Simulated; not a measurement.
# HgTm2NiN5, r2SCAN: a self-consistent calculation at fixed positions

Program: an electronic-structure code (development build), plane waves with its own PAW datasets. The cell is a slab in vacuum. It was generated, and needn't be a real material.

## Input

Lengths are in Å, energies in eV and positions fractional. Keys for the starting density, mixing and convergence are left out.

```yaml
crystal:
  lattice:
    - [3.633775, 0.0, 0.0]
    - [1.845018, -6.144978, 0.0]
    - [0.0, 0.0, 17.046586]
  atoms:
    - { symbol: Hg, position: [0.636122, 0.686229, 0.236321] }
    - { symbol: Tm, position: [0.408381, 0.195644, 0.140372] }
    - { symbol: Tm, position: [0.672275, 0.557621, 0.029345] }
    - { symbol: Ni, position: [0.05257, 0.88784, 0.087323] }
    - { symbol: "N", position: [0.00446, 0.004824, 0.204541] }
    - { symbol: "N", position: [0.882205, 0.218154, 0.061099] }
    - { symbol: "N", position: [0.336922, 0.331287, 0.265033] }
    - { symbol: "N", position: [0.226646, 0.568516, 0.116938] }
    - { symbol: "N", position: [0.563761, 0.877534, 0.083531] }
kpoints:
  mp_grid: { grid: [5, 3, 1], shift: [0.5, 0.0, 0.0] }
magnetization:
  spin_polarized: false
scf:
  occupations: { method: fermi_dirac }
  lower_state_search: standard
hamiltonian:
  pseudopotentials: { kind: paw }
  xc: r2scan
basis:
  ecutwfc: 500
```

## Result

- Free energy: -47433.9103 eV per cell, -5270.4345 eV per atom (its zero depends on the PAW datasets)
- Energy extrapolated to zero smearing: -47433.6245 eV per cell
- Valence electrons: 109
- k-points at the start of the run: 8
- Spin: not polarised

Electrons near each atom are the smooth valence density's integral over a sphere (radii in Å: Hg 1.40, Tm 1.40, Ni 1.38, N 1.02). The spheres may overlap, only waves up to 11 Å⁻¹ are summed, and the values aren't ionic charges.

| Atom | Electrons |
|---|---|
| Hg 1 | 18.29 |
| Tm 2 | 21.23 |
| Tm 3 | 21.21 |
| Ni 4 | 18.60 |
| N 5 | 4.44 |
| N 6 | 4.77 |
| N 7 | 4.25 |
| N 8 | 4.70 |
| N 9 | 4.99 |

Long-wave Fourier components of the smooth valence density, as its integral over the cell times exp(-iG·r), in electrons:

| h k l | d, Å | Re | Im |
|---|---|---|---|
| 0 0 1 | 17.047 | 66.9 | -68.0 |
| 0 0 2 | 8.523 | 3.08 | -61.6 |
| 0 1 0 | 6.145 | -4.00 | 11.1 |
| 0 1 1 | 5.781 | 3.18 | 2.83 |
| 0 1 -1 | 5.781 | -7.08 | 8.41 |
| 0 0 3 | 5.682 | -9.04 | -25.2 |
| 0 1 2 | 4.985 | -7.46 | -9.50 |
| 0 1 -2 | 4.985 | -4.53 | 13.5 |
| 0 0 4 | 4.262 | 1.82 | -19.4 |
| 0 1 3 | 4.172 | -24.9 | 1.72 |
| 0 1 -3 | 4.172 | -15.8 | 23.6 |
| 0 1 4 | 3.502 | -15.4 | 24.0 |
| 0 1 -4 | 3.502 | -37.8 | 16.0 |
| 1 1 0 | 3.489 | -1.57 | -10.8 |

This state isn't known to be the ground state.
